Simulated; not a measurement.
# As2Cu4, PBEsol: a self-consistent calculation at fixed positions

Program: an electronic-structure code (development build), plane waves with its own PAW datasets. The cell matches entry 1527863 of the Crystallography Open Database, at 1.005 times its volume per atom.

## Input

Lengths are in Å, energies in eV and positions fractional. Keys for the starting density, mixing and convergence are left out.

```yaml
crystal:
  lattice:
    - [3.794367, 0.0, 0.0]
    - [0.0, 3.794367, 0.0]
    - [0.0, 0.0, 5.951988]
  atoms:
    - { symbol: As, position: [0.0, 0.5, 0.709] }
    - { symbol: As, position: [0.5, 0.0, 0.291] }
    - { symbol: Cu, position: [0.0, 0.0, 0.0] }
    - { symbol: Cu, position: [0.5, 0.5, 0.0] }
    - { symbol: Cu, position: [0.0, 0.5, 0.303] }
    - { symbol: Cu, position: [0.5, 0.0, 0.697] }
kpoints:
  mp_grid: { grid: [5, 5, 3], shift: [0.0, 0.0, 0.0] }
magnetization:
  spin_polarized: false
scf:
  occupations: { method: fermi_dirac }
  lower_state_search: "off"
hamiltonian:
  pseudopotentials: { kind: paw }
  xc: pbesol
basis:
  ecutwfc: 420
```

## Result

- Free energy: -35981.1054 eV per cell, -5996.8509 eV per atom (its zero depends on the PAW datasets)
- Energy extrapolated to zero smearing: -35981.0732 eV per cell
- Valence electrons: 106
- k-points at the start of the run: 12
- Spin: not polarised

Electrons near each atom are the smooth valence density's integral over a sphere (radii in Å: As 1.40, Cu 1.40). The spheres may overlap, only waves up to 11 Å⁻¹ are summed, and the values aren't ionic charges.

| Atom | Electrons |
|---|---|
| As 1 | 14.15 |
| As 2 | 14.15 |
| Cu 3 | 18.80 |
| Cu 4 | 18.80 |
| Cu 5 | 18.62 |
| Cu 6 | 18.62 |

Long-wave Fourier components of the smooth valence density, as its integral over the cell times exp(-iG·r), in electrons:

| h k l | d, Å | Re | Im |
|---|---|---|---|
| 0 0 1 | 5.952 | 16.9 | 0.00 |
| 0 1 1 | 3.200 | 0.00 | 8.10 |
| 0 1 -1 | 3.200 | 0.00 | -8.10 |
| 1 0 1 | 3.200 | 0.00 | -8.10 |
| 1 0 -1 | 3.200 | 0.00 | 8.10 |
| 0 0 2 | 2.976 | -11.1 | 0.00 |
| 1 1 0 | 2.683 | -18.5 | 0.00 |
| 1 -1 0 | 2.683 | -18.5 | 0.00 |
| 1 1 1 | 2.446 | 39.0 | 0.00 |
| 1 1 -1 | 2.446 | 39.0 | 0.00 |
| 1 -1 1 | 2.446 | 39.0 | 0.00 |
| 1 -1 -1 | 2.446 | 39.0 | 0.00 |
| 0 1 2 | 2.342 | 0.00 | -7.54 |
| 0 1 -2 | 2.342 | 0.00 | 7.54 |

This state isn't known to be the ground state.
